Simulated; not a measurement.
# Bi4F6, a composed functional: a self-consistent calculation at fixed positions

Program: an electronic-structure code (development build), plane waves with its own PAW datasets. The cell is a known structure type with other elements put in, at an estimated volume. It was generated, and needn't be a real material.

## Input

Lengths are in Å, energies in eV and positions fractional. Keys for the starting density, mixing and convergence are left out.

```yaml
crystal:
  lattice:
    - [5.722674, 0.0, 0.0]
    - [0.0, 5.722674, 0.0]
    - [0.0, 0.0, 5.722674]
  atoms:
    - { symbol: Bi, position: [0.75, 0.75, 0.75] }
    - { symbol: Bi, position: [0.75, 0.25, 0.25] }
    - { symbol: Bi, position: [0.25, 0.25, 0.75] }
    - { symbol: Bi, position: [0.25, 0.75, 0.25] }
    - { symbol: F, position: [0.0, 0.5, 0.5] }
    - { symbol: F, position: [0.0, 0.5, 0.0] }
    - { symbol: F, position: [0.5, 0.0, 0.5] }
    - { symbol: F, position: [0.0, 0.0, 0.5] }
    - { symbol: F, position: [0.5, 0.0, 0.0] }
    - { symbol: F, position: [0.5, 0.5, 0.0] }
kpoints:
  mp_grid: { grid: [3, 3, 3], shift: [0.0, 0.0, 0.0] }
magnetization:
  spin_polarized: false
scf:
  occupations: { method: fermi_dirac, width: 0.0309 }
  lower_state_search: "off"
hamiltonian:
  pseudopotentials: { kind: paw }
  xc: { exchange: { pbe: 0.28, rpw86: 0.72 }, correlation: pbe }
basis:
  ecutwfc: 420
```

## Result

- Free energy: -54710.4586 eV per cell, -5471.0459 eV per atom (its zero depends on the PAW datasets)
- Energy extrapolated to zero smearing: -54710.4462 eV per cell
- Valence electrons: 102
- k-points at the start of the run: 4
- Spin: not polarised

Electrons near each atom are the smooth valence density's integral over a sphere (radii in Å: Bi 1.40, F 0.96). The spheres may overlap, only waves up to 11 Å⁻¹ are summed, and the values aren't ionic charges.

| Atom | Electrons |
|---|---|
| Bi 1 | 12.55 |
| Bi 2 | 12.55 |
| Bi 3 | 12.55 |
| Bi 4 | 12.55 |
| F 5 | 6.69 |
| F 6 | 6.69 |
| F 7 | 6.69 |
| F 8 | 6.69 |
| F 9 | 6.69 |
| F 10 | 6.69 |

Long-wave Fourier components of the smooth valence density, as its integral over the cell times exp(-iG·r), in electrons:

| h k l | d, Å | Re | Im |
|---|---|---|---|
| 0 1 1 | 4.046 | -11.9 | 0.00 |
| 0 1 -1 | 4.046 | -11.9 | 0.00 |
| 1 0 1 | 4.046 | -11.9 | 0.00 |
| 1 0 -1 | 4.046 | -11.9 | 0.00 |
| 1 1 0 | 4.046 | -11.9 | 0.00 |
| 1 -1 0 | 4.046 | -11.9 | 0.00 |
| 1 1 1 | 3.304 | 0.00 | -34.4 |
| 1 1 -1 | 3.304 | 0.00 | 34.4 |
| 1 -1 1 | 3.304 | 0.00 | 34.4 |
| 1 -1 -1 | 3.304 | 0.00 | -34.4 |
| 0 0 2 | 2.861 | 2.30 | 0.00 |
| 0 2 0 | 2.861 | 2.30 | 0.00 |
| 2 0 0 | 2.861 | 2.30 | 0.00 |
| 1 1 2 | 2.336 | -9.33 | 0.00 |

This state isn't known to be the ground state.
